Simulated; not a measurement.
# O4Na4Cu4, a composed functional: a self-consistent calculation at fixed positions

Program: an electronic-structure code (development build), plane waves with its own PAW datasets. The cell is strained, with displaced atoms. It was generated, and needn't be a real material.

## Input

Lengths are in Å, energies in eV and positions fractional. Keys for the starting density, mixing and convergence are left out.

```yaml
crystal:
  lattice:
    - [-0.073419, -0.044248, 4.557383]
    - [4.31832, -4.540704, 2.250988]
    - [4.399946, 4.54891, -2.390438]
  atoms:
    - { symbol: O, position: [0.711559, 0.184698, 0.17781] }
    - { symbol: O, position: [0.089066, 0.178293, 0.827249] }
    - { symbol: O, position: [0.795723, 0.809252, 0.822196] }
    - { symbol: O, position: [0.454753, 0.77757, 0.169308] }
    - { symbol: Na, position: [0.282413, 0.185746, 0.173005] }
    - { symbol: Na, position: [0.585948, 0.195768, 0.782123] }
    - { symbol: Na, position: [0.237958, 0.848285, 0.857226] }
    - { symbol: Na, position: [0.897777, 0.842706, 0.172667] }
    - { symbol: Cu, position: [0.878814, 0.218082, 0.49589] }
    - { symbol: Cu, position: [0.950012, 0.477953, 0.790549] }
    - { symbol: Cu, position: [0.592174, 0.791093, 0.498634] }
    - { symbol: Cu, position: [0.571848, 0.504054, 0.191132] }
kpoints:
  mp_grid: { grid: [5, 3, 3], shift: [0.5, 0.5, 0.5] }
magnetization:
  spin_polarized: false
scf:
  occupations: { method: cold, width: 0.1542 }
  lower_state_search: "off"
hamiltonian:
  pseudopotentials: { kind: paw }
  xc: { exchange: rpw86, correlation: lyp }
basis:
  ecutwfc: 420
```

## Result

- Free energy: -34898.6383 eV per cell, -2908.2199 eV per atom (its zero depends on the PAW datasets)
- Energy extrapolated to zero smearing: -34898.6383 eV per cell
- Valence electrons: 136
- k-points at the start of the run: 23
- Spin: not polarised

Electrons near each atom are the smooth valence density's integral over a sphere (radii in Å: O 0.95, Na 1.40, Cu 1.40). The spheres may overlap, only waves up to 11 Å⁻¹ are summed, and the values aren't ionic charges.

| Atom | Electrons |
|---|---|
| O 1 | 5.64 |
| O 2 | 5.65 |
| O 3 | 5.59 |
| O 4 | 5.71 |
| Na 5 | 8.77 |
| Na 6 | 8.48 |
| Na 7 | 8.86 |
| Na 8 | 8.64 |
| Cu 9 | 18.50 |
| Cu 10 | 18.63 |
| Cu 11 | 18.40 |
| Cu 12 | 19.11 |

Long-wave Fourier components of the smooth valence density, as the integral over the cell of the density times exp(-iG·r), in electrons:

| h k l | d, Å | Re | Im |
|---|---|---|---|
| 0 0 1 | 6.280 | 0.46 | 0.04 |
| 0 1 0 | 6.271 | -4.01 | -3.36 |
| 0 1 -1 | 4.522 | -11.6 | 2.15 |
| 0 1 1 | 4.357 | -3.73 | 2.41 |
| 1 1 -1 | 4.099 | 0.21 | 38.5 |
| 1 0 -1 | 4.091 | -1.58 | -48.5 |
| 1 0 0 | 4.038 | -2.68 | 31.6 |
| 1 1 0 | 3.985 | 1.23 | -29.2 |
| 0 0 2 | 3.140 | -20.4 | -3.76 |
| 0 2 0 | 3.136 | -26.1 | 6.01 |
| 1 1 -2 | 3.061 | 0.17 | -5.06 |
| 1 0 -2 | 3.031 | -6.66 | -13.7 |
| 1 2 -1 | 3.014 | -5.73 | 5.34 |
| 1 -1 0 | 3.007 | -0.91 | 10.6 |

This state isn't known to be the ground state.
